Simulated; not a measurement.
# TaSe2Pb, a composed functional: a self-consistent calculation at fixed positions

Program: an electronic-structure code (development build), plane waves with its own PAW datasets. The cell is strained, with displaced atoms. It was generated, and needn't be a real material.

## Input

Lengths are in Å, energies in eV and positions fractional. Keys for the starting density, mixing and convergence are left out.

```yaml
crystal:
  lattice:
    - [3.437673, -0.009679, -0.021688]
    - [-1.727218, 2.949358, 0.054827]
    - [-0.058949, 0.138041, 9.323779]
  atoms:
    - { symbol: Ta, position: [0.333671, 0.662482, 0.506533] }
    - { symbol: Se, position: [0.013134, 0.989918, 0.30594] }
    - { symbol: Se, position: [0.010567, 0.005127, 0.693101] }
    - { symbol: Pb, position: [0.003642, 0.9846, 0.002151] }
kpoints:
  mp_grid: { grid: [4, 4, 1], shift: [0, 0, 0] }
magnetization:
  spin_polarized: false
scf:
  occupations: { method: fermi_dirac }
hamiltonian:
  pseudopotentials: { kind: paw }
  xc:
    exchange: pbe
    correlation: pbe
    exx: { coeff: 0.299, omega: 0.111 }
basis:
  ecutwfc: 420
```

## Result

The hybrid ran on the mesh above. Its free energy and density were then corrected to a 6×6×2 mesh, by adding the change that a PBE run showed between the two meshes.

- Free energy: -32787.9078 eV per cell, -8196.9770 eV per atom (its zero depends on the PAW datasets)
- Valence electrons: 59
- k-points at the start of the run: 10
- Spin: not polarised

Electrons near each atom are the smooth valence density's integral over a sphere (radii in Å: Ta 1.40, Se 1.40, Pb 1.40). The spheres may overlap, only waves up to 11 Å⁻¹ are summed, and the values aren't ionic charges.

| Atom | Electrons |
|---|---|
| Ta 1 | 11.03 |
| Se 2 | 15.12 |
| Se 3 | 15.21 |
| Pb 4 | 11.96 |

Long-wave Fourier components of the smooth valence density, as the integral over the cell of the density times exp(-iG·r), in electrons:

| h k l | d, Å | Re | Im |
|---|---|---|---|
| 0 0 1 | 9.320 | -9.65 | 0.28 |
| 0 0 2 | 4.660 | -0.56 | -1.17 |
| 0 0 3 | 3.107 | 20.7 | 0.71 |
| 1 -1 0 | 2.975 | 25.8 | 2.78 |
| 1 0 0 | 2.962 | 25.6 | -7.25 |
| 0 1 0 | 2.943 | 25.4 | 6.39 |
| 1 -1 -1 | 2.856 | 3.99 | -5.35 |
| 0 1 1 | 2.831 | 3.58 | -4.72 |
| 1 0 1 | 2.826 | 2.82 | 5.29 |
| 1 0 -1 | 2.819 | 2.68 | 5.71 |
| 1 -1 1 | 2.813 | 1.23 | -5.48 |
| 0 1 -1 | 2.783 | 2.01 | -4.17 |
| 1 -1 -2 | 2.538 | -12.0 | 5.18 |
| 0 1 2 | 2.523 | -11.4 | 4.62 |

This state isn't known to be the ground state.
